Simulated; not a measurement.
# Ir4O8, PBEsol with spin-orbit coupling: a self-consistent calculation at fixed positions

Program: an electronic-structure code (development build), plane waves with its own PAW datasets. The cell is a known structure type with other elements put in, at an estimated volume. It was generated, and needn't be a real material.

## Input

Lengths are in Å, energies in eV and positions fractional. Keys for the starting density, mixing and convergence are left out.

```yaml
crystal:
  lattice:
    - [4.906725, 0.0, 0.0]
    - [0.0, 4.920339, 0.0]
    - [-1.965858, 0.0, 4.587365]
  atoms:
    - { symbol: Ir, position: [0.282, 0.0, 0.293] }
    - { symbol: Ir, position: [0.718, 0.5, 0.207] }
    - { symbol: Ir, position: [0.718, 0.0, 0.707] }
    - { symbol: Ir, position: [0.282, 0.5, 0.793] }
    - { symbol: O, position: [0.338, 0.366, 0.182] }
    - { symbol: O, position: [0.662, 0.866, 0.318] }
    - { symbol: O, position: [0.662, 0.634, 0.818] }
    - { symbol: O, position: [0.338, 0.134, 0.682] }
    - { symbol: O, position: [0.151, 0.625, 0.37] }
    - { symbol: O, position: [0.849, 0.125, 0.13] }
    - { symbol: O, position: [0.849, 0.375, 0.63] }
    - { symbol: O, position: [0.151, 0.875, 0.87] }
kpoints:
  mp_grid: { grid: [4, 4, 4], shift: [0.0, 0.5, 0.0] }
magnetization:
  noncollinear: true
  spin_orbit: true
scf:
  occupations: { method: fermi_dirac }
hamiltonian:
  pseudopotentials: { kind: paw_fr }
  xc: pbesol
basis:
  ecutwfc: 420
```

## Result

- Free energy: -51790.5499 eV per cell, -4315.8792 eV per atom (its zero depends on the PAW datasets)
- Energy extrapolated to zero smearing: -51790.4741 eV per cell
- Valence electrons: 116
- k-points at the start of the run: 20
- Spin: spinor wavefunctions, with every site's spin moment under 0.01 μB

Electrons near each atom are the smooth valence density's integral over a sphere (radii in Å: Ir 1.40, O 0.95). The spheres may overlap, only waves up to 11 Å⁻¹ are summed, and the values aren't ionic charges.

| Atom | Electrons |
|---|---|
| Ir 1 | 16.91 |
| Ir 2 | 16.91 |
| Ir 3 | 16.91 |
| Ir 4 | 16.91 |
| O 5 | 5.82 |
| O 6 | 5.82 |
| O 7 | 5.82 |
| O 8 | 5.82 |
| O 9 | 5.71 |
| O 10 | 5.71 |
| O 11 | 5.71 |
| O 12 | 5.71 |

Long-wave Fourier components of the smooth valence density, as its integral over the cell times exp(-iG·r), in electrons:

| h k l | d, Å | Re | Im |
|---|---|---|---|
| 1 0 0 | 4.510 | -9.21 | 0.00 |
| 0 1 1 | 3.355 | -7.70 | 0.00 |
| 0 1 -1 | 3.355 | -7.70 | 0.00 |
| 1 1 0 | 3.325 | -1.02 | 0.00 |
| 1 -1 0 | 3.325 | 1.02 | 0.00 |
| 1 1 -1 | 3.164 | 31.7 | 0.00 |
| 1 -1 -1 | 3.164 | 31.7 | 0.00 |
| 1 0 -2 | 2.476 | -8.67 | 0.00 |
| 0 2 0 | 2.460 | 29.8 | 0.00 |
| 1 1 1 | 2.383 | -6.80 | 0.00 |
| 1 -1 1 | 2.383 | -6.80 | 0.00 |
| 0 0 2 | 2.294 | -34.6 | 0.00 |
| 2 0 0 | 2.255 | -36.2 | 0.00 |
| 1 1 -2 | 2.212 | 6.78 | 0.00 |

This state isn't known to be the ground state.
